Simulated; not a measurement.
# Ga8Zr4, PBE: a self-consistent calculation at fixed positions

Program: an electronic-structure code (development build), plane waves with its own PAW datasets. The cell is a known structure type with other elements put in, then strained and with its atoms displaced. It was generated, and needn't be a real material.

## Input

Lengths are in Å, energies in eV and positions fractional. Keys for the starting density, mixing and convergence are left out.

```yaml
crystal:
  lattice:
    - [0.002562, 3.960959, -0.059656]
    - [4.031436, 0.002562, -0.019512]
    - [2.078356, 2.169353, -12.431101]
  atoms:
    - { symbol: Ga, position: [0.230872, 0.251845, 0.492288] }
    - { symbol: Ga, position: [0.978085, 0.486529, 0.020542] }
    - { symbol: Ga, position: [0.499356, 0.01722, 0.004897] }
    - { symbol: Ga, position: [0.7299, 0.742265, 0.497948] }
    - { symbol: Ga, position: [0.478298, 0.415068, 0.16944] }
    - { symbol: Ga, position: [0.164266, 0.625416, 0.684941] }
    - { symbol: Ga, position: [0.275019, 0.834312, 0.321209] }
    - { symbol: Ga, position: [0.563489, 0.611458, 0.831032] }
    - { symbol: Zr, position: [0.102826, 0.98194, 0.871372] }
    - { symbol: Zr, position: [0.842729, 0.419608, 0.349666] }
    - { symbol: Zr, position: [0.628568, 0.124158, 0.650949] }
    - { symbol: Zr, position: [0.838871, 0.973173, 0.135134] }
kpoints:
  mp_grid: { grid: [5, 5, 2], shift: [0.0, 0.0, 0.5] }
magnetization:
  spin_polarized: false
scf:
  occupations: { method: fermi_dirac }
  lower_state_search: "off"
hamiltonian:
  pseudopotentials: { kind: paw }
  xc: pbe
basis:
  ecutwfc: 420
```

## Result

- Free energy: -46999.1163 eV per cell, -3916.5930 eV per atom (its zero depends on the PAW datasets)
- Energy extrapolated to zero smearing: -46999.0330 eV per cell
- Valence electrons: 152
- k-points at the start of the run: 25
- Spin: not polarised

Electrons near each atom are the smooth valence density's integral over a sphere (radii in Å: Ga 1.40, Zr 1.40). The spheres may overlap, only waves up to 11 Å⁻¹ are summed, and the values aren't ionic charges.

| Atom | Electrons |
|---|---|
| Ga 1 | 12.23 |
| Ga 2 | 12.62 |
| Ga 3 | 12.57 |
| Ga 4 | 12.31 |
| Ga 5 | 12.47 |
| Ga 6 | 12.20 |
| Ga 7 | 12.33 |
| Ga 8 | 12.34 |
| Zr 9 | 10.41 |
| Zr 10 | 10.40 |
| Zr 11 | 10.18 |
| Zr 12 | 10.71 |

Long-wave Fourier components of the smooth valence density, as its integral over the cell times exp(-iG·r), in electrons:

| h k l | d, Å | Re | Im |
|---|---|---|---|
| 0 0 1 | 12.387 | 3.81 | -2.90 |
| 0 0 2 | 6.193 | 10.7 | -1.55 |
| 0 0 3 | 4.129 | 1.08 | -7.33 |
| 0 1 1 | 3.985 | -3.39 | -0.75 |
| 0 1 0 | 3.973 | -5.25 | 8.69 |
| 1 0 1 | 3.929 | -0.32 | 4.11 |
| 1 0 0 | 3.892 | -7.00 | -1.08 |
| 0 1 2 | 3.637 | -3.07 | -9.48 |
| 1 0 2 | 3.613 | 14.5 | 12.2 |
| 0 1 -1 | 3.609 | 11.6 | -1.33 |
| 1 0 -1 | 3.529 | -6.36 | 4.95 |
| 0 1 3 | 3.142 | 3.87 | 12.1 |
| 1 0 3 | 3.140 | 17.9 | -15.9 |
| 0 1 -2 | 3.112 | 19.7 | -11.3 |

This state isn't known to be the ground state.
